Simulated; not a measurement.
# AsTa6, r2SCAN: a self-consistent calculation at fixed positions

Program: an electronic-structure code (development build), plane waves with its own PAW datasets. The system is an isolated atom, molecule or cluster in a periodic box.

## Input

Lengths are in Å, energies in eV and positions fractional. Keys for the starting density, mixing and convergence are left out.

```yaml
crystal:
  lattice:
    - [14.250301, 0.0, 0.0]
    - [0.0, 15.054753, 0.0]
    - [0.0, 0.0, 16.240303]
  atoms:
    - { symbol: As, position: [0.548914909, 0.528538167, 0.586686738] }
    - { symbol: Ta, position: [0.394804824, 0.626291611, 0.559755881] }
    - { symbol: Ta, position: [0.422433604, 0.457281912, 0.475908734] }
    - { symbol: Ta, position: [0.583979574, 0.564242903, 0.42933595] }
    - { symbol: Ta, position: [0.410490815, 0.434725409, 0.65357249] }
    - { symbol: Ta, position: [0.594390135, 0.373708389, 0.525986413] }
    - { symbol: Ta, position: [0.605195176, 0.396058615, 0.34642751] }
kpoints:
  mp_grid: { grid: [1, 1, 1], shift: [0.0, 0.0, 0.0] }
magnetization:
  spin_polarized: true
scf:
  occupations: { method: fermi_dirac, width: 0.0884 }
hamiltonian:
  pseudopotentials: { kind: paw }
  xc: r2scan
basis:
  ecutwfc: 500
```

## Result

- Free energy: -64503.7138 eV per cell, -9214.8163 eV per atom (its zero depends on the PAW datasets)
- Energy extrapolated to zero smearing: -64503.6764 eV per cell
- Valence electrons: 93
- k-points at the start of the run: 1
- Spin: collinear
- Total spin moment of the cell: about 3.0 μB

Electrons near each atom are the smooth valence density's integral over a sphere (radii in Å: As 1.40, Ta 1.40). The spheres may overlap, only waves up to 11 Å⁻¹ are summed, and the values aren't ionic charges. The spin moments are the program's own, from other spheres that don't overlap.

| Atom | Electrons | Spin moment, μB |
|---|---|---|
| As 1 | 14.28 | 0.00 |
| Ta 2 | 10.90 | -1.41 |
| Ta 3 | 10.98 | 0.14 |
| Ta 4 | 10.91 | 0.64 |
| Ta 5 | 10.92 | 1.45 |
| Ta 6 | 10.95 | -0.83 |
| Ta 7 | 10.90 | 1.65 |

Long-wave Fourier components of the smooth valence density, as its integral over the cell times exp(-iG·r), in electrons:

| h k l | d, Å | Re | Im |
|---|---|---|---|
| 0 0 1 | 16.240 | -75.3 | 6.97 |
| 0 1 0 | 15.055 | -77.5 | -8.34 |
| 1 0 0 | 14.250 | -76.7 | 5.21 |
| 0 1 1 | 11.041 | 59.0 | -2.28 |
| 0 1 -1 | 11.041 | 66.3 | 10.9 |
| 1 0 1 | 10.711 | 74.9 | -10.6 |
| 1 0 -1 | 10.711 | 49.8 | 2.74 |
| 1 1 0 | 10.349 | 71.8 | 2.55 |
| 1 -1 0 | 10.349 | 57.1 | -10.5 |
| 1 1 1 | 8.728 | -65.9 | 3.73 |
| 1 1 -1 | 8.728 | -51.3 | -4.31 |
| 1 -1 1 | 8.728 | -58.6 | 15.0 |
| 1 -1 -1 | 8.728 | -33.5 | -2.05 |
| 0 0 2 | 8.120 | 36.7 | -11.6 |

This state isn't known to be the ground state.
